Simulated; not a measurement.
# PdRh, a composed functional +U: a self-consistent calculation at fixed positions

Program: an electronic-structure code (development build), plane waves with its own PAW datasets. The cell is a known structure type with other elements put in, then strained and with its atoms displaced. It was generated, and needn't be a real material.

## Input

Lengths are in Å, energies in eV and positions fractional. Keys for the starting density, mixing and convergence are left out.

```yaml
crystal:
  lattice:
    - [3.09087, -0.009799, -0.010836]
    - [-0.009799, 3.098614, -0.011725]
    - [-0.010836, -0.011725, 3.114995]
  atoms:
    - { symbol: Pd, position: [0.533368, 0.498635, 0.542404] }
    - { symbol: Rh, position: [0.01786, 0.002248, 0.982503] }
kpoints:
  mp_grid: { grid: [6, 6, 6], shift: [0.0, 0.0, 0.0] }
magnetization:
  spin_polarized: false
scf:
  occupations: { method: fermi_dirac }
  lower_state_search: "off"
hamiltonian:
  pseudopotentials: { kind: paw }
  xc:
    exchange: { pbe: { weight: 1.0, kappa: 0.465, mu: 0.1485 } }
    correlation: lda
  hubbard:
    projectors: atomic
    sites: [{ species: Pd, l: d, u: 2.88, j: 0.66 }]
basis:
  ecutwfc: 420
```

## Result

- Free energy: -13358.5280 eV per cell, -6679.2640 eV per atom (its zero depends on the PAW datasets)
- Energy extrapolated to zero smearing: -13358.4696 eV per cell
- Valence electrons: 35
- k-points at the start of the run: 112
- Spin: not polarised

Electrons near each atom are the smooth valence density's integral over a sphere (radii in Å: Pd 1.40, Rh 1.40). The spheres may overlap, only waves up to 11 Å⁻¹ are summed, and the values aren't ionic charges.

| Atom | Electrons |
|---|---|
| Pd 1 | 17.49 |
| Rh 2 | 16.22 |

Eigenvalues of the Hubbard occupation matrices (for one spin):

- Pd 1 4d: 0.92 0.93 0.93 0.99 0.99

Long-wave Fourier components of the smooth valence density, as its integral over the cell times exp(-iG·r), in electrons:

| h k l | d, Å | Re | Im |
|---|---|---|---|
| 0 0 1 | 3.115 | -0.63 | 4.38 |
| 0 1 0 | 3.099 | -0.99 | -0.26 |
| 1 0 0 | 3.091 | -0.80 | 1.26 |
| 0 1 -1 | 2.205 | 15.8 | 1.36 |
| 1 0 -1 | 2.202 | 15.9 | -1.21 |
| 1 -1 0 | 2.195 | 15.8 | -2.58 |
| 0 1 1 | 2.188 | 15.7 | -1.42 |
| 1 0 1 | 2.186 | 15.1 | -3.87 |
| 1 1 0 | 2.181 | 15.7 | -2.63 |
| 1 1 -1 | 1.795 | -0.76 | -1.70 |
| 1 -1 1 | 1.795 | 0.09 | 2.95 |
| 1 -1 -1 | 1.794 | -0.73 | -1.45 |
| 1 1 1 | 1.778 | 0.04 | 2.65 |
| 0 0 2 | 1.557 | 8.07 | -1.44 |

This state isn't known to be the ground state.
